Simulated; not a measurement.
# Sb2I6, BLYP: a self-consistent calculation at fixed positions

Program: an electronic-structure code (development build), plane waves with its own PAW datasets. The cell is strained, with displaced atoms. It was generated, and needn't be a real material.

## Input

Lengths are in Å, energies in eV and positions fractional. Keys for the starting density, mixing and convergence are left out.

```yaml
crystal:
  lattice:
    - [3.77399, 6.530614, 0.026401]
    - [-3.790471, 6.540129, 0.0137]
    - [0.017323, -4.33535, 7.042942]
  atoms:
    - { symbol: Sb, position: [0.21599, 0.201348, 0.546594] }
    - { symbol: Sb, position: [0.837803, 0.852485, 0.471051] }
    - { symbol: I, position: [0.400398, 0.126369, 0.240395] }
    - { symbol: I, position: [0.743534, 0.370687, 0.202929] }
    - { symbol: I, position: [0.08962, 0.754825, 0.231642] }
    - { symbol: I, position: [0.567647, 0.913767, 0.768213] }
    - { symbol: I, position: [0.241938, 0.607826, 0.742732] }
    - { symbol: I, position: [0.943431, 0.198849, 0.768542] }
kpoints:
  mp_grid: { grid: [3, 3, 3], shift: [0.0, 0.5, 0.0] }
magnetization:
  spin_polarized: false
scf:
  occupations: { method: gaussian, width: 0.0909 }
  lower_state_search: "off"
hamiltonian:
  pseudopotentials: { kind: paw }
  xc: blyp
basis:
  ecutwfc: 420
```

## Result

- Free energy: -58188.6302 eV per cell, -7273.5788 eV per atom (its zero depends on the PAW datasets)
- Energy extrapolated to zero smearing: -58188.6302 eV per cell
- Valence electrons: 132
- k-points at the start of the run: 14
- Spin: not polarised

Electrons near each atom are the smooth valence density's integral over a sphere (radii in Å: Sb 1.40, I 1.40). The spheres may overlap, only waves up to 11 Å⁻¹ are summed, and the values aren't ionic charges.

| Atom | Electrons |
|---|---|
| Sb 1 | 12.81 |
| Sb 2 | 12.80 |
| I 3 | 15.02 |
| I 4 | 15.03 |
| I 5 | 15.04 |
| I 6 | 15.05 |
| I 7 | 15.07 |
| I 8 | 15.07 |

Long-wave Fourier components of the smooth valence density, as its integral over the cell times exp(-iG·r), in electrons:

| h k l | d, Å | Re | Im |
|---|---|---|---|
| 0 0 1 | 7.056 | -15.6 | 1.80 |
| 0 1 0 | 6.261 | 17.9 | -5.65 |
| 1 0 0 | 6.259 | 10.4 | -6.73 |
| 1 1 -1 | 6.234 | 7.03 | -5.42 |
| 1 1 0 | 5.576 | -7.22 | 8.82 |
| 0 1 -1 | 5.572 | -6.90 | -5.98 |
| 1 0 -1 | 5.549 | -14.8 | 5.19 |
| 1 0 1 | 4.126 | -1.41 | 5.92 |
| 0 1 1 | 4.118 | -12.4 | 2.42 |
| 1 1 -2 | 4.101 | -11.6 | 3.72 |
| 1 -1 0 | 3.782 | -10.9 | -0.03 |
| 1 2 -1 | 3.780 | -23.9 | -10.3 |
| 2 1 -1 | 3.771 | -10.6 | -8.84 |
| 1 1 1 | 3.563 | 21.7 | -9.64 |

This state isn't known to be the ground state.
